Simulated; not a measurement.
# F2Sn2Hg2S2, r2SCAN: a self-consistent calculation at fixed positions

Program: an electronic-structure code (development build), plane waves with its own PAW datasets. The cell is a known structure type with other elements put in, at an estimated volume. It was generated, and needn't be a real material.

## Input

Lengths are in Å, energies in eV and positions fractional. Keys for the starting density, mixing and convergence are left out.

```yaml
crystal:
  lattice:
    - [4.091596, 0.0, 0.0]
    - [0.0, 4.091596, 0.0]
    - [0.0, 0.0, 8.954058]
  atoms:
    - { symbol: F, position: [0.25, 0.75, 0.5] }
    - { symbol: F, position: [0.75, 0.25, 0.5] }
    - { symbol: Sn, position: [0.25, 0.25, 0.1708] }
    - { symbol: Sn, position: [0.75, 0.75, 0.8292] }
    - { symbol: Hg, position: [0.25, 0.75, 0.0] }
    - { symbol: Hg, position: [0.75, 0.25, 0.0] }
    - { symbol: S, position: [0.25, 0.25, 0.6646] }
    - { symbol: S, position: [0.75, 0.75, 0.3354] }
kpoints:
  mp_grid: { grid: [5, 5, 2], shift: [0.5, 0.5, 0.5] }
magnetization:
  spin_polarized: false
scf:
  occupations: { method: fermi_dirac }
  lower_state_search: "off"
hamiltonian:
  pseudopotentials: { kind: paw }
  xc: r2scan
basis:
  ecutwfc: 500
```

## Result

- Free energy: -43152.0992 eV per cell, -5394.0124 eV per atom (its zero depends on the PAW datasets)
- Energy extrapolated to zero smearing: -43151.9863 eV per cell
- Valence electrons: 94
- k-points at the start of the run: 6
- Spin: not polarised

Electrons near each atom are the smooth valence density's integral over a sphere (radii in Å: F 0.96, Sn 1.40, Hg 1.40, S 1.32). The spheres may overlap, only waves up to 11 Å⁻¹ are summed, and the values aren't ionic charges.

| Atom | Electrons |
|---|---|
| F 1 | 6.55 |
| F 2 | 6.55 |
| Sn 3 | 12.45 |
| Sn 4 | 12.45 |
| Hg 5 | 19.13 |
| Hg 6 | 19.13 |
| S 7 | 4.76 |
| S 8 | 4.76 |

Long-wave Fourier components of the smooth valence density, as its integral over the cell times exp(-iG·r), in electrons:

| h k l | d, Å | Re | Im |
|---|---|---|---|
| 0 0 1 | 8.954 | 30.5 | 0.00 |
| 0 0 2 | 4.477 | 29.1 | 0.00 |
| 0 1 1 | 3.721 | -10.8 | 0.00 |
| 0 1 -1 | 3.721 | 10.8 | 0.00 |
| 1 0 1 | 3.721 | -10.8 | 0.00 |
| 1 0 -1 | 3.721 | 10.8 | 0.00 |
| 0 1 2 | 3.020 | -18.0 | 0.00 |
| 0 1 -2 | 3.020 | 18.0 | 0.00 |
| 1 0 2 | 3.020 | -18.0 | 0.00 |
| 1 0 -2 | 3.020 | 18.0 | 0.00 |
| 0 0 3 | 2.985 | 2.61 | 0.00 |
| 1 1 0 | 2.893 | 14.6 | 0.00 |
| 1 -1 0 | 2.893 | -14.6 | 0.00 |
| 1 1 1 | 2.753 | 7.58 | 0.00 |

This state isn't known to be the ground state.
